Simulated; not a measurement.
# NaBr, r2SCAN with spin-orbit coupling: a self-consistent calculation at fixed positions

Program: an electronic-structure code (development build), plane waves with its own PAW datasets. The cell is strained, with displaced atoms. It was generated, and needn't be a real material.

## Input

Lengths are in Å, energies in eV and positions fractional. Keys for the starting density, mixing and convergence are left out.

```yaml
crystal:
  lattice:
    - [0.080772, 3.174377, 3.075302]
    - [3.092978, 0.062398, 3.093676]
    - [3.086737, 3.18651, 0.068639]
  atoms:
    - { symbol: Na, position: [0.966418, 0.000469, 0.077224] }
    - { symbol: Br, position: [0.451516, 0.395028, 0.549497] }
kpoints:
  mp_grid: { grid: [5, 5, 5], shift: [0.0, 0.0, 0.5] }
magnetization:
  noncollinear: true
  spin_orbit: true
scf:
  occupations: { method: fermi_dirac }
hamiltonian:
  pseudopotentials: { kind: paw_fr }
  xc: r2scan
basis:
  ecutwfc: 500
```

## Result

- Free energy: -4281.3828 eV per cell, -2140.6914 eV per atom (its zero depends on the PAW datasets)
- Energy extrapolated to zero smearing: -4281.3828 eV per cell
- Valence electrons: 16
- k-points at the start of the run: 63
- Spin: spinor wavefunctions, with every site's spin moment under 0.01 μB

Electrons near each atom are the smooth valence density's integral over a sphere (radii in Å: Na 1.40, Br 1.40). The spheres may overlap, only waves up to 11 Å⁻¹ are summed, and the values aren't ionic charges.

| Atom | Electrons |
|---|---|
| Na 1 | 8.25 |
| Br 2 | 6.15 |

Long-wave Fourier components of the smooth valence density, as the integral over the cell of the density times exp(-iG·r), in electrons:

| h k l | d, Å | Re | Im |
|---|---|---|---|
| 1 1 1 | 3.640 | 3.72 | -4.39 |
| 0 1 0 | 3.545 | 4.05 | -2.39 |
| 0 0 1 | 3.533 | 2.61 | -2.13 |
| 1 0 0 | 3.514 | 3.28 | 0.34 |
| 1 0 1 | 3.148 | 9.69 | -1.86 |
| 1 1 0 | 3.049 | 8.24 | 3.83 |
| 0 1 1 | 3.048 | 8.70 | -2.11 |
| 1 1 2 | 2.216 | 5.29 | -3.55 |
| 2 1 1 | 2.208 | 6.40 | 0.60 |
| 1 2 1 | 2.187 | 5.75 | -0.47 |
| 0 1 -1 | 2.173 | 5.65 | 3.55 |
| 1 -1 0 | 2.164 | 6.56 | 0.81 |
| 1 0 -1 | 2.126 | 5.10 | 4.16 |
| 2 1 2 | 1.913 | 3.98 | -3.07 |

This state isn't known to be the ground state.
